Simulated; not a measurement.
# YGePt, PBE: a self-consistent calculation at fixed positions

Program: an electronic-structure code (development build), plane waves with its own PAW datasets. The cell is a known structure type with other elements put in, then strained and with its atoms displaced. It was generated, and needn't be a real material.

## Input

Lengths are in Å, energies in eV and positions fractional. Keys for the starting density, mixing and convergence are left out.

```yaml
crystal:
  lattice:
    - [-0.026788, 3.158918, 3.179151]
    - [3.076218, -0.014275, 3.166638]
    - [3.016883, 3.08707, 0.04506]
  atoms:
    - { symbol: "Y", position: [0.551417, 0.474018, 0.51689] }
    - { symbol: Ge, position: [0.988537, 0.998471, 0.0337] }
    - { symbol: Pt, position: [0.293016, 0.210821, 0.242735] }
kpoints:
  mp_grid: { grid: [5, 5, 5], shift: [0.0, 0.5, 0.0] }
magnetization:
  spin_polarized: false
scf:
  occupations: { method: fermi_dirac }
  lower_state_search: "off"
hamiltonian:
  pseudopotentials: { kind: paw }
  xc: pbe
basis:
  ecutwfc: 420
```

## Result

- Free energy: -20668.9765 eV per cell, -6889.6588 eV per atom (its zero depends on the PAW datasets)
- Energy extrapolated to zero smearing: -20668.9351 eV per cell
- Valence electrons: 43
- k-points at the start of the run: 63
- Spin: not polarised

Electrons near each atom are the smooth valence density's integral over a sphere (radii in Å: Y 1.40, Ge 1.40, Pt 1.40). The spheres may overlap, only waves up to 11 Å⁻¹ are summed, and the values aren't ionic charges.

| Atom | Electrons |
|---|---|
| Y 1 | 9.20 |
| Ge 2 | 13.07 |
| Pt 3 | 17.30 |

Long-wave Fourier components of the smooth valence density, as the integral over the cell of the density times exp(-iG·r), in electrons:

| h k l | d, Å | Re | Im |
|---|---|---|---|
| 1 0 0 | 3.637 | 1.16 | -9.42 |
| 0 1 0 | 3.619 | 7.43 | -13.2 |
| 1 1 1 | 3.594 | 4.09 | 12.9 |
| 0 0 1 | 3.526 | 4.67 | -14.0 |
| 1 1 0 | 3.150 | 4.05 | 0.21 |
| 1 0 1 | 3.129 | 3.82 | -1.16 |
| 0 1 1 | 3.059 | 4.36 | -4.85 |
| 2 1 1 | 2.241 | 18.2 | -4.30 |
| 1 -1 0 | 2.219 | 17.4 | -4.82 |
| 1 2 1 | 2.206 | 18.4 | 0.67 |
| 0 1 -1 | 2.200 | 18.2 | 4.09 |
| 1 0 -1 | 2.183 | 17.7 | -0.83 |
| 1 1 2 | 2.157 | 17.5 | -3.29 |
| 2 0 1 | 1.907 | 7.81 | 6.37 |

This state isn't known to be the ground state.
